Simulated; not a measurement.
# Cr2Lu2O8, r2SCAN: a self-consistent calculation at fixed positions

Program: an electronic-structure code (development build), plane waves with its own PAW datasets. The cell is a known structure type with other elements put in, at an estimated volume. It was generated, and needn't be a real material.

## Input

Lengths are in Å, energies in eV and positions fractional. Keys for the starting density, mixing and convergence are left out.

```yaml
crystal:
  lattice:
    - [0.0, 4.940441, 0.0]
    - [4.940441, 0.0, 0.0]
    - [2.47022, 2.47022, -5.564206]
  atoms:
    - { symbol: Cr, position: [0.375, 0.125, 0.75] }
    - { symbol: Cr, position: [0.625, 0.875, 0.25] }
    - { symbol: Lu, position: [0.875, 0.625, 0.75] }
    - { symbol: Lu, position: [0.125, 0.375, 0.25] }
    - { symbol: O, position: [0.2091, 0.3437, 0.5966] }
    - { symbol: O, position: [0.8437, 0.1943, 0.0966] }
    - { symbol: O, position: [0.6943, 0.0597, 0.5966] }
    - { symbol: O, position: [0.5597, 0.7091, 0.0966] }
    - { symbol: O, position: [0.7909, 0.6563, 0.4034] }
    - { symbol: O, position: [0.1563, 0.8057, 0.9034] }
    - { symbol: O, position: [0.3057, 0.9403, 0.4034] }
    - { symbol: O, position: [0.4403, 0.2909, 0.9034] }
kpoints:
  mp_grid: { grid: [4, 4, 3], shift: [0.0, 0.0, 0.5] }
magnetization:
  spin_polarized: false
scf:
  occupations: { method: methfessel_paxton, width: 0.231 }
  lower_state_search: "off"
hamiltonian:
  pseudopotentials: { kind: paw }
  xc: r2scan
basis:
  ecutwfc: 500
```

## Result

- Free energy: -40812.1888 eV per cell, -3401.0157 eV per atom (its zero depends on the PAW datasets)
- Energy extrapolated to zero smearing: -40812.1819 eV per cell
- Valence electrons: 126
- k-points at the start of the run: 26
- Spin: not polarised

Electrons near each atom are the smooth valence density's integral over a sphere (radii in Å: Cr 1.40, Lu 1.40, O 0.95). The spheres may overlap, only waves up to 11 Å⁻¹ are summed, and the values aren't ionic charges.

| Atom | Electrons |
|---|---|
| Cr 1 | 17.16 |
| Cr 2 | 17.16 |
| Lu 3 | 22.80 |
| Lu 4 | 22.80 |
| O 5 | 5.84 |
| O 6 | 5.84 |
| O 7 | 5.84 |
| O 8 | 5.84 |
| O 9 | 5.84 |
| O 10 | 5.84 |
| O 11 | 5.84 |
| O 12 | 5.84 |

Long-wave Fourier components of the smooth valence density, as its integral over the cell times exp(-iG·r), in electrons:

| h k l | d, Å | Re | Im |
|---|---|---|---|
| 0 1 0 | 4.516 | -8.11 | 0.00 |
| 0 1 1 | 4.516 | -8.11 | 0.00 |
| 1 0 0 | 4.516 | 8.11 | 0.00 |
| 1 0 1 | 4.516 | -8.11 | 0.00 |
| 0 1 2 | 2.966 | 2.91 | 0.00 |
| 0 1 -1 | 2.966 | 2.91 | 0.00 |
| 1 0 2 | 2.966 | -2.91 | 0.00 |
| 1 0 -1 | 2.966 | 2.91 | 0.00 |
| 1 1 2 | 2.959 | 52.8 | 0.00 |
| 1 -1 1 | 2.959 | 52.8 | 0.00 |
| 1 -1 -1 | 2.959 | -52.8 | 0.00 |
| 1 1 0 | 2.959 | -52.8 | 0.00 |
| 0 0 2 | 2.782 | -38.4 | 0.00 |
| 0 2 1 | 2.470 | 27.6 | 0.00 |

This state isn't known to be the ground state.
